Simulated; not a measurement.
# Ca2Ni2N2, HSE06: a self-consistent calculation at fixed positions

Program: an electronic-structure code (development build), plane waves with its own PAW datasets. The cell matches entry 1005001 of the Crystallography Open Database, at 1.008 times its volume per atom.

## Input

Lengths are in Å, energies in eV and positions fractional. Keys for the starting density, mixing and convergence are left out.

```yaml
crystal:
  lattice:
    - [3.590166, 0.0, 0.0]
    - [0.0, 3.590166, 0.0]
    - [0.0, 0.0, 7.027739]
  atoms:
    - { symbol: Ca, position: [0.0, 0.0, 0.25], spin: 0.0 }
    - { symbol: Ca, position: [0.0, 0.0, 0.75], spin: 0.0 }
    - { symbol: Ni, position: [0.5, 0.5, 0.0], spin: 2.0 }
    - { symbol: Ni, position: [0.5, 0.5, 0.5], spin: 2.0 }
    - { symbol: "N", position: [0.0, 0.5, 0.0], spin: 0.0 }
    - { symbol: "N", position: [0.5, 0.0, 0.5], spin: 0.0 }
kpoints:
  mp_grid: { grid: [5, 5, 3], shift: [0, 0, 0] }
magnetization:
  spin_polarized: true
scf:
  occupations: { method: gaussian, width: 0.1584 }
hamiltonian:
  pseudopotentials: { kind: paw }
  xc: hse06
basis:
  ecutwfc: 420
```

## Result

- Free energy: -16082.2672 eV per cell, -2680.3779 eV per atom (its zero depends on the PAW datasets)
- Energy extrapolated to zero smearing: -16082.2632 eV per cell
- Valence electrons: 66
- k-points at the start of the run: 12
- Spin: collinear
- Total spin moment of the cell: about 2.0 μB

Electrons near each atom are the smooth valence density's integral over a sphere (radii in Å: Ca 1.40, Ni 1.38, N 1.02). The spheres may overlap, only waves up to 11 Å⁻¹ are summed, and the values aren't ionic charges. The spin moments are the program's own, from other spheres that don't overlap.

| Atom | Electrons | Spin moment, μB |
|---|---|---|
| Ca 1 | 8.58 | -0.01 |
| Ca 2 | 8.58 | -0.01 |
| Ni 3 | 18.33 | 0.81 |
| Ni 4 | 18.33 | 0.81 |
| N 5 | 4.99 | 0.25 |
| N 6 | 4.99 | 0.25 |

Long-wave Fourier components of the smooth valence density, as its integral over the cell times exp(-iG·r), in electrons:

| h k l | d, Å | Re | Im |
|---|---|---|---|
| 0 1 0 | 3.590 | -16.5 | 0.00 |
| 1 0 0 | 3.590 | -16.5 | 0.00 |
| 0 0 2 | 3.514 | 24.2 | 0.00 |
| 0 1 1 | 3.197 | -7.29 | 0.00 |
| 0 1 -1 | 3.197 | -7.29 | 0.00 |
| 1 0 1 | 3.197 | 7.29 | 0.00 |
| 1 0 -1 | 3.197 | 7.29 | 0.00 |
| 1 1 0 | 2.539 | 28.8 | 0.00 |
| 1 -1 0 | 2.539 | 28.8 | 0.00 |
| 0 1 2 | 2.511 | -34.1 | 0.00 |
| 0 1 -2 | 2.511 | -34.1 | 0.00 |
| 1 0 2 | 2.511 | -34.1 | 0.00 |
| 1 0 -2 | 2.511 | -34.1 | 0.00 |
| 1 1 2 | 2.058 | 9.65 | 0.00 |

This state isn't known to be the ground state.
